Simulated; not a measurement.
# Er2Cu2O2S2, PBE: a self-consistent calculation at fixed positions

Program: an electronic-structure code (development build), plane waves with its own PAW datasets. The cell is a known structure type with other elements put in, then strained and with its atoms displaced. It was generated, and needn't be a real material.

## Input

Lengths are in Å, energies in eV and positions fractional. Keys for the starting density, mixing and convergence are left out.

```yaml
crystal:
  lattice:
    - [3.731208, 0.018133, 0.034727]
    - [0.018133, 3.769317, -0.005299]
    - [0.074672, -0.011394, 8.148534]
  atoms:
    - { symbol: Er, position: [0.253846, 0.258274, 0.154321] }
    - { symbol: Er, position: [0.783187, 0.773132, 0.85707] }
    - { symbol: Cu, position: [0.260394, 0.747917, 0.487735] }
    - { symbol: Cu, position: [0.752167, 0.285448, 0.478769] }
    - { symbol: O, position: [0.254552, 0.726706, 0.996786] }
    - { symbol: O, position: [0.721455, 0.278095, 0.999291] }
    - { symbol: S, position: [0.270473, 0.267298, 0.687904] }
    - { symbol: S, position: [0.765169, 0.777229, 0.327813] }
kpoints:
  mp_grid: { grid: [5, 5, 3], shift: [0.0, 0.0, 0.5] }
magnetization:
  spin_polarized: false
scf:
  occupations: { method: fermi_dirac }
  lower_state_search: "off"
hamiltonian:
  pseudopotentials: { kind: paw }
  xc: pbe
basis:
  ecutwfc: 420
```

## Result

- Free energy: -40369.7794 eV per cell, -5046.2224 eV per atom (its zero depends on the PAW datasets)
- Energy extrapolated to zero smearing: -40369.2289 eV per cell
- Valence electrons: 106
- k-points at the start of the run: 38
- Spin: not polarised

Electrons near each atom are the smooth valence density's integral over a sphere (radii in Å: Er 1.40, Cu 1.40, O 0.95, S 1.32). The spheres may overlap, only waves up to 11 Å⁻¹ are summed, and the values aren't ionic charges.

| Atom | Electrons |
|---|---|
| Er 1 | 20.15 |
| Er 2 | 20.21 |
| Cu 3 | 18.85 |
| Cu 4 | 18.88 |
| O 5 | 5.72 |
| O 6 | 5.72 |
| S 7 | 5.40 |
| S 8 | 5.62 |

Long-wave Fourier components of the smooth valence density, as its integral over the cell times exp(-iG·r), in electrons:

| h k l | d, Å | Re | Im |
|---|---|---|---|
| 0 0 1 | 8.148 | -4.76 | -4.30 |
| 0 0 2 | 4.074 | 27.3 | 8.25 |
| 0 1 0 | 3.769 | -3.60 | 0.19 |
| 1 0 0 | 3.731 | 1.03 | -0.43 |
| 0 1 -1 | 3.425 | 23.1 | -1.97 |
| 0 1 1 | 3.417 | -17.3 | 2.21 |
| 1 0 1 | 3.416 | -16.6 | 2.65 |
| 1 0 -1 | 3.368 | 19.7 | -1.81 |
| 1 0 2 | 2.777 | -32.9 | 5.29 |
| 0 1 -2 | 2.771 | 23.4 | 0.74 |
| 0 1 2 | 2.763 | -32.9 | 5.16 |
| 1 0 -2 | 2.726 | 28.3 | -1.42 |
| 0 0 3 | 2.716 | -39.1 | -6.22 |
| 1 1 0 | 2.664 | 5.50 | 3.25 |

This state isn't known to be the ground state.
